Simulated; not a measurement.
# Se2Y2, PBE: a self-consistent calculation at fixed positions

Program: an electronic-structure code (development build), plane waves with its own PAW datasets. The cell is strained, with displaced atoms. It was generated, and needn't be a real material.

## Input

Lengths are in Å, energies in eV and positions fractional. Keys for the starting density, mixing and convergence are left out.

```yaml
crystal:
  lattice:
    - [-2.871388, 5.711845, 2.867027]
    - [2.817856, -0.001954, 2.817403]
    - [2.864226, 2.876503, -0.048323]
  atoms:
    - { symbol: Se, position: [0.977001, 0.989034, 0.001071] }
    - { symbol: Se, position: [0.502853, 0.466278, 0.04337] }
    - { symbol: "Y", position: [0.24317, 0.73463, 0.549222] }
    - { symbol: "Y", position: [0.741655, 0.256041, 0.476345] }
kpoints:
  mp_grid: { grid: [3, 5, 5], shift: [0.0, 0.5, 0.0] }
magnetization:
  spin_polarized: false
scf:
  occupations: { method: fermi_dirac }
  lower_state_search: "off"
hamiltonian:
  pseudopotentials: { kind: paw }
  xc: pbe
basis:
  ecutwfc: 420
```

## Result

- Free energy: -18642.3203 eV per cell, -4660.5801 eV per atom (its zero depends on the PAW datasets)
- Energy extrapolated to zero smearing: -18642.2883 eV per cell
- Valence electrons: 54
- k-points at the start of the run: 38
- Spin: not polarised

Electrons near each atom are the smooth valence density's integral over a sphere (radii in Å: Se 1.40, Y 1.40). The spheres may overlap, only waves up to 11 Å⁻¹ are summed, and the values aren't ionic charges.

| Atom | Electrons |
|---|---|
| Se 1 | 15.25 |
| Se 2 | 15.26 |
| Y 3 | 8.90 |
| Y 4 | 9.02 |

Long-wave Fourier components of the smooth valence density, as its integral over the cell times exp(-iG·r), in electrons:

| h k l | d, Å | Re | Im |
|---|---|---|---|
| 1 0 0 | 6.624 | -0.24 | 2.38 |
| 1 0 1 | 3.477 | 3.28 | 4.95 |
| 0 1 0 | 3.424 | -0.58 | -1.73 |
| 0 1 1 | 3.423 | -1.98 | 1.59 |
| 0 0 1 | 3.345 | 11.5 | -2.32 |
| 2 0 0 | 3.312 | 11.1 | 1.78 |
| 1 -1 0 | 3.273 | 11.2 | -1.98 |
| 1 1 1 | 3.271 | 11.4 | 1.51 |
| 2 0 1 | 2.867 | 29.9 | -0.11 |
| 1 -1 -1 | 2.854 | 30.7 | 2.27 |
| 1 1 0 | 2.853 | 30.5 | 5.01 |
| 1 0 -1 | 2.658 | -1.81 | -1.31 |
| 2 -1 0 | 2.609 | 0.75 | 4.64 |
| 2 1 1 | 2.606 | 0.95 | 4.42 |

This state isn't known to be the ground state.
